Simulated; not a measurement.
# FeNdSe2, a composed functional: a self-consistent calculation at fixed positions

Program: an electronic-structure code (development build), plane waves with its own PAW datasets. The cell is a known structure type with other elements put in, then strained and with its atoms displaced. It was generated, and needn't be a real material.

## Input

Lengths are in Å, energies in eV and positions fractional. Keys for the starting density, mixing and convergence are left out.

```yaml
crystal:
  lattice:
    - [3.918793, -0.037384, -0.01994]
    - [-1.991772, 3.400176, 0.020984]
    - [-2.005156, 1.168157, 6.950992]
  atoms:
    - { symbol: Fe, position: [0.043896, 0.013338, 0.000684] }
    - { symbol: Nd, position: [0.54157, 0.502841, 0.516112] }
    - { symbol: Se, position: [0.187837, 0.759611, 0.729934] }
    - { symbol: Se, position: [0.791967, 0.253724, 0.284402] }
kpoints:
  mp_grid: { grid: [5, 5, 3], shift: [0.5, 0.0, 0.5] }
magnetization:
  spin_polarized: false
scf:
  occupations: { method: fermi_dirac }
  lower_state_search: "off"
hamiltonian:
  pseudopotentials: { kind: paw }
  xc: { exchange: b88, correlation: pbe }
basis:
  ecutwfc: 420
```

## Result

- Free energy: -22804.6894 eV per cell, -5701.1724 eV per atom (its zero depends on the PAW datasets)
- Energy extrapolated to zero smearing: -22804.3288 eV per cell
- Valence electrons: 62
- k-points at the start of the run: 38
- Spin: not polarised

Electrons near each atom are the smooth valence density's integral over a sphere (radii in Å: Fe 1.40, Nd 1.40, Se 1.40). The spheres may overlap, only waves up to 11 Å⁻¹ are summed, and the values aren't ionic charges.

| Atom | Electrons |
|---|---|
| Fe 1 | 14.90 |
| Nd 2 | 11.85 |
| Se 3 | 15.27 |
| Se 4 | 15.12 |

Long-wave Fourier components of the smooth valence density, as its integral over the cell times exp(-iG·r), in electrons:

| h k l | d, Å | Re | Im |
|---|---|---|---|
| 0 0 1 | 6.937 | -1.94 | 1.35 |
| 0 0 2 | 3.469 | -2.37 | 0.35 |
| 1 -1 -1 | 3.380 | 0.40 | -1.80 |
| 0 1 0 | 3.334 | 5.02 | -0.90 |
| 1 0 0 | 3.317 | 11.9 | -0.87 |
| 1 -1 0 | 3.236 | -2.75 | -6.33 |
| 0 1 1 | 3.221 | -3.55 | 0.06 |
| 1 0 -1 | 3.205 | -3.95 | -6.80 |
| 1 -1 -2 | 2.873 | 38.0 | 1.82 |
| 0 1 -1 | 2.827 | 37.6 | -0.31 |
| 1 0 1 | 2.817 | 34.4 | -4.84 |
| 0 1 2 | 2.632 | 11.5 | -0.60 |
| 1 -1 1 | 2.626 | 15.1 | 0.41 |
| 1 0 -2 | 2.623 | 5.07 | -2.41 |

This state isn't known to be the ground state.
